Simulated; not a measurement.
# Ir4Cm2, PBE: a self-consistent calculation at fixed positions

Program: an electronic-structure code (development build), plane waves with its own PAW datasets. The cell matches entry 1524325 of the Crystallography Open Database, at 1.049 times its volume per atom.

## Input

Lengths are in Å, energies in eV and positions fractional. Keys for the starting density, mixing and convergence are left out.

```yaml
crystal:
  lattice:
    - [0.0, 3.841125, 3.841125]
    - [3.841125, 0.0, 3.841125]
    - [3.841125, 3.841125, 0.0]
  atoms:
    - { symbol: Ir, position: [0.625, 0.625, 0.625] }
    - { symbol: Ir, position: [0.125, 0.625, 0.625] }
    - { symbol: Ir, position: [0.625, 0.625, 0.125] }
    - { symbol: Ir, position: [0.625, 0.125, 0.625] }
    - { symbol: Cm, position: [0.0, 0.0, 0.0] }
    - { symbol: Cm, position: [0.25, 0.25, 0.25] }
kpoints:
  mp_grid: { grid: [4, 4, 4], shift: [0.0, 0.0, 0.0] }
magnetization:
  spin_polarized: false
scf:
  occupations: { method: fermi_dirac }
  lower_state_search: "off"
hamiltonian:
  pseudopotentials: { kind: paw }
  xc: pbe
basis:
  ecutwfc: 420
```

## Result

- Free energy: -80125.5776 eV per cell, -13354.2629 eV per atom (its zero depends on the PAW datasets)
- Energy extrapolated to zero smearing: -80125.0267 eV per cell
- Valence electrons: 104
- k-points at the start of the run: 8
- Spin: not polarised

Electrons near each atom are the smooth valence density's integral over a sphere (radii in Å: Ir 1.40, Cm 1.40). The spheres may overlap, only waves up to 11 Å⁻¹ are summed, and the values aren't ionic charges.

| Atom | Electrons |
|---|---|
| Ir 1 | 15.99 |
| Ir 2 | 15.99 |
| Ir 3 | 15.99 |
| Ir 4 | 15.99 |
| Cm 5 | 15.51 |
| Cm 6 | 15.51 |

Long-wave Fourier components of the smooth valence density, as its integral over the cell times exp(-iG·r), in electrons:

| h k l | d, Å | Re | Im |
|---|---|---|---|
| 1 1 1 | 4.435 | -5.48 | -5.48 |
| 0 0 1 | 4.435 | -5.48 | 5.48 |
| 0 1 0 | 4.435 | -5.48 | 5.48 |
| 1 0 0 | 4.435 | -5.48 | 5.48 |
| 1 2 1 | 2.716 | 17.0 | 0.00 |
| 2 1 1 | 2.716 | 17.0 | 0.00 |
| 0 1 -1 | 2.716 | 17.0 | 0.00 |
| 1 0 -1 | 2.716 | 17.0 | 0.00 |
| 1 1 2 | 2.716 | 17.0 | 0.00 |
| 1 -1 0 | 2.716 | 17.0 | 0.00 |
| 1 2 2 | 2.316 | 17.2 | -17.2 |
| 2 1 2 | 2.316 | 17.2 | -17.2 |
| 2 2 1 | 2.316 | 17.2 | -17.2 |
| 0 1 2 | 2.316 | 17.2 | 17.2 |

This state isn't known to be the ground state.
